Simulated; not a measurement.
# AgCd, a composed functional: a self-consistent calculation at fixed positions

Program: an electronic-structure code (development build), plane waves with its own PAW datasets. The cell is a known structure type with other elements put in, then strained and with its atoms displaced. It was generated, and needn't be a real material.

## Input

Lengths are in Å, energies in eV and positions fractional. Keys for the starting density, mixing and convergence are left out.

```yaml
crystal:
  lattice:
    - [-0.027493, 2.750009, 2.661242]
    - [2.682337, -0.007106, 2.640855]
    - [2.663815, 2.7111, 0.011416]
  atoms:
    - { symbol: Ag, position: [0.998025, 0.010961, 0.993985] }
    - { symbol: Cd, position: [0.51991, 0.474673, 0.484206] }
kpoints:
  mp_grid: { grid: [4, 4, 4], shift: [0, 0, 0] }
magnetization:
  spin_polarized: false
scf:
  occupations: { method: fermi_dirac }
hamiltonian:
  pseudopotentials: { kind: paw }
  xc:
    exchange: pbe
    correlation: pbe
    exx: { coeff: 0.199, omega: 0.294 }
basis:
  ecutwfc: 420
```

## Result

The hybrid ran on the mesh above. Its free energy and density were then corrected to a 6×6×6 mesh, by adding the change that a PBE run showed between the two meshes.

- Free energy: -15849.7717 eV per cell, -7924.8859 eV per atom (its zero depends on the PAW datasets)
- Valence electrons: 39
- k-points at the start of the run: 36
- Spin: not polarised

Electrons near each atom are the smooth valence density's integral over a sphere (radii in Å: Ag 1.40, Cd 1.40). The spheres may overlap, only waves up to 11 Å⁻¹ are summed, and the values aren't ionic charges.

| Atom | Electrons |
|---|---|
| Ag 1 | 18.23 |
| Cd 2 | 18.91 |

Long-wave Fourier components of the smooth valence density, as its integral over the cell times exp(-iG·r), in electrons:

| h k l | d, Å | Re | Im |
|---|---|---|---|
| 1 0 0 | 3.137 | -0.70 | 1.90 |
| 0 1 0 | 3.105 | -0.67 | -3.09 |
| 1 1 1 | 3.095 | -0.69 | -2.08 |
| 0 0 1 | 3.078 | -0.76 | -0.87 |
| 1 0 1 | 2.734 | 24.3 | 0.27 |
| 0 1 1 | 2.687 | 23.5 | 2.80 |
| 1 1 0 | 2.645 | 23.6 | -0.23 |
| 1 -1 0 | 1.933 | 16.5 | -1.84 |
| 2 1 1 | 1.912 | 16.6 | 0.02 |
| 1 1 2 | 1.900 | 16.2 | 2.14 |
| 0 1 -1 | 1.890 | 16.3 | -0.31 |
| 1 0 -1 | 1.888 | 16.1 | -2.11 |
| 1 2 1 | 1.882 | 15.8 | 1.79 |
| 2 0 1 | 1.655 | -0.80 | 1.45 |

This state isn't known to be the ground state.
